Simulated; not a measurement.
# RbF3V, PBE: a self-consistent calculation at fixed positions

Program: an electronic-structure code (development build), plane waves with its own PAW datasets. The cell matches entry 4344528 of the Crystallography Open Database, at 1.012 times its volume per atom.

## Input

Lengths are in Å, energies in eV and positions fractional. Keys for the starting density, mixing and convergence are left out.

```yaml
crystal:
  lattice:
    - [4.199052, 0.0, 0.0]
    - [0.0, 4.199052, 0.0]
    - [0.0, 0.0, 4.199052]
  atoms:
    - { symbol: Rb, position: [0.0, 0.0, 0.0] }
    - { symbol: F, position: [0.5, 0.5, 0.0] }
    - { symbol: F, position: [0.0, 0.5, 0.5] }
    - { symbol: F, position: [0.5, 0.0, 0.5] }
    - { symbol: V, position: [0.5, 0.5, 0.5] }
kpoints:
  mp_grid: { grid: [4, 4, 4], shift: [0.5, 0.5, 0.5] }
magnetization:
  spin_polarized: false
scf:
  occupations: { method: fermi_dirac }
  lower_state_search: "off"
hamiltonian:
  pseudopotentials: { kind: paw }
  xc: pbe
basis:
  ecutwfc: 420
```

## Result

- Free energy: -8608.1456 eV per cell, -1721.6291 eV per atom (its zero depends on the PAW datasets)
- Energy extrapolated to zero smearing: -8608.0220 eV per cell
- Valence electrons: 43
- k-points at the start of the run: 4
- Spin: not polarised

Electrons near each atom are the smooth valence density's integral over a sphere (radii in Å: Rb 1.40, F 0.96, V 1.40). The spheres may overlap, only waves up to 11 Å⁻¹ are summed, and the values aren't ionic charges.

| Atom | Electrons |
|---|---|
| Rb 1 | 7.48 |
| F 2 | 6.71 |
| F 3 | 6.71 |
| F 4 | 6.71 |
| V 5 | 12.20 |

Long-wave Fourier components of the smooth valence density, as its integral over the cell times exp(-iG·r), in electrons:

| h k l | d, Å | Re | Im |
|---|---|---|---|
| 0 0 1 | 4.199 | -10.4 | 0.00 |
| 0 1 0 | 4.199 | -10.4 | 0.00 |
| 1 0 0 | 4.199 | -10.4 | 0.00 |
| 0 1 1 | 2.969 | 6.95 | 0.00 |
| 0 1 -1 | 2.969 | 6.95 | 0.00 |
| 1 0 1 | 2.969 | 6.95 | 0.00 |
| 1 0 -1 | 2.969 | 6.95 | 0.00 |
| 1 1 0 | 2.969 | 6.95 | 0.00 |
| 1 -1 0 | 2.969 | 6.95 | 0.00 |
| 1 1 1 | 2.424 | 10.2 | 0.00 |
| 1 1 -1 | 2.424 | 10.2 | 0.00 |
| 1 -1 1 | 2.424 | 10.2 | 0.00 |
| 1 -1 -1 | 2.424 | 10.2 | 0.00 |
| 0 0 2 | 2.099 | 20.8 | 0.00 |

This state isn't known to be the ground state.
